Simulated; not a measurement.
# Sn, PBE: a self-consistent calculation at fixed positions

Program: an electronic-structure code (development build), plane waves with its own PAW datasets. The cell is a known structure type with other elements put in, then strained and with its atoms displaced. It was generated, and needn't be a real material.

## Input

Lengths are in Å, energies in eV and positions fractional. Keys for the starting density, mixing and convergence are left out.

```yaml
crystal:
  lattice:
    - [-1.963416, 1.984228, 1.627792]
    - [1.957846, -1.975746, 1.610757]
    - [1.987824, 2.000153, -1.61751]
  atoms:
    - { symbol: Sn, position: [0.136443, 0.090194, 0.065334] }
kpoints:
  mp_grid: { grid: [7, 7, 6], shift: [0.5, 0.5, 0.5] }
magnetization:
  spin_polarized: false
scf:
  occupations: { method: fermi_dirac }
  lower_state_search: "off"
hamiltonian:
  pseudopotentials: { kind: paw }
  xc: pbe
basis:
  ecutwfc: 420
```

## Result

- Free energy: -6024.0970 eV per cell, -6024.0970 eV per atom (its zero depends on the PAW datasets)
- Energy extrapolated to zero smearing: -6024.0845 eV per cell
- Valence electrons: 14
- k-points at the start of the run: 147
- Spin: not polarised

Electrons near each atom are the smooth valence density's integral over a sphere (radii in Å: Sn 1.40). The spheres may overlap, only waves up to 11 Å⁻¹ are summed, and the values aren't ionic charges.

| Atom | Electrons |
|---|---|
| Sn 1 | 12.18 |

Long-wave Fourier components of the smooth valence density, as its integral over the cell times exp(-iG·r), in electrons:

| h k l | d, Å | Re | Im |
|---|---|---|---|
| 0 0 1 | 2.821 | 7.04 | -3.06 |
| 1 -1 0 | 2.786 | 7.27 | -2.17 |
| 1 0 0 | 2.519 | 4.49 | -5.19 |
| 1 0 -1 | 2.507 | 6.16 | -2.95 |
| 0 1 -1 | 2.507 | 6.74 | -1.06 |
| 0 1 0 | 2.499 | 5.74 | -3.65 |
| 1 -1 1 | 1.992 | 3.95 | -3.33 |
| 1 -1 -1 | 1.973 | 5.07 | 0.61 |
| 1 1 -1 | 1.619 | 2.00 | -3.21 |
| 1 0 1 | 1.567 | 1.07 | -3.41 |
| 0 1 -2 | 1.563 | 3.44 | 0.89 |
| 1 0 -2 | 1.558 | 3.53 | -0.13 |
| 0 1 1 | 1.557 | 1.97 | -2.93 |
| 2 -1 0 | 1.557 | 1.45 | -3.22 |

This state isn't known to be the ground state.
